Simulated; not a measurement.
# O4PrClBi2, r2SCAN: a self-consistent calculation at fixed positions

Program: an electronic-structure code (development build), plane waves with its own PAW datasets. The cell is a slab in vacuum. It was generated, and needn't be a real material.

## Input

Lengths are in Å, energies in eV and positions fractional. Keys for the starting density, mixing and convergence are left out.

```yaml
crystal:
  lattice:
    - [8.900329, 0.0, 0.0]
    - [-0.120073, 3.9781, 0.0]
    - [0.0, 0.0, 11.405212]
  atoms:
    - { symbol: O, position: [0.825724, 0.433086, 0.254351] }
    - { symbol: O, position: [0.832094, 0.9847, 0.095634] }
    - { symbol: O, position: [0.156491, 0.480385, 0.25415] }
    - { symbol: O, position: [0.155324, 0.997877, 0.095394] }
    - { symbol: Pr, position: [0.978415, 0.962148, 0.255508] }
    - { symbol: Cl, position: [0.510022, 0.94433, 0.285283] }
    - { symbol: Bi, position: [0.715699, 0.473244, 0.082337] }
    - { symbol: Bi, position: [0.2823, 0.478897, 0.096064] }
kpoints:
  mp_grid: { grid: [2, 5, 1], shift: [0.5, 0.5, 0.0] }
magnetization:
  spin_polarized: true
scf:
  occupations: { method: fermi_dirac }
hamiltonian:
  pseudopotentials: { kind: paw }
  xc: r2scan
basis:
  ecutwfc: 500
```

## Result

- Free energy: -35130.5058 eV per cell, -4391.3132 eV per atom (its zero depends on the PAW datasets)
- Energy extrapolated to zero smearing: -35130.4698 eV per cell
- Valence electrons: 74
- k-points at the start of the run: 5
- Spin: collinear
- Total spin moment of the cell: about 1.9 μB

Electrons near each atom are the smooth valence density's integral over a sphere (radii in Å: O 0.95, Pr 1.40, Cl 1.28, Bi 1.40). The spheres may overlap, only waves up to 11 Å⁻¹ are summed, and the values aren't ionic charges. The spin moments are the program's own, from other spheres that don't overlap.

| Atom | Electrons | Spin moment, μB |
|---|---|---|
| O 1 | 5.63 | -0.04 |
| O 2 | 5.67 | -0.01 |
| O 3 | 5.61 | -0.03 |
| O 4 | 5.61 | -0.01 |
| Pr 5 | 10.38 | 1.82 |
| Cl 6 | 6.09 | 0.00 |
| Bi 7 | 12.62 | 0.00 |
| Bi 8 | 12.66 | 0.00 |

Long-wave Fourier components of the smooth valence density, as the integral over the cell of the density times exp(-iG·r), in electrons:

| h k l | d, Å | Re | Im |
|---|---|---|---|
| 0 0 1 | 11.405 | 31.3 | -52.4 |
| 1 0 0 | 8.896 | 11.2 | 2.41 |
| 1 0 1 | 7.015 | 3.03 | -10.2 |
| 1 0 -1 | 7.015 | 0.34 | 11.4 |
| 0 0 2 | 5.703 | -12.1 | -28.3 |
| 1 0 2 | 4.801 | -10.2 | -2.92 |
| 1 0 -2 | 4.801 | -8.52 | 2.69 |
| 2 0 0 | 4.448 | -16.2 | 0.32 |
| 2 0 1 | 4.144 | -19.7 | 4.62 |
| 2 0 -1 | 4.144 | -21.5 | -5.84 |
| 0 1 0 | 3.978 | -7.14 | -1.70 |
| 0 0 3 | 3.802 | 0.30 | -7.56 |
| 0 1 1 | 3.756 | -8.87 | 0.52 |
| 0 1 -1 | 3.756 | -7.56 | -4.99 |

This state isn't known to be the ground state. An open f shell has many self-consistent states, and a run often ends in a higher one.
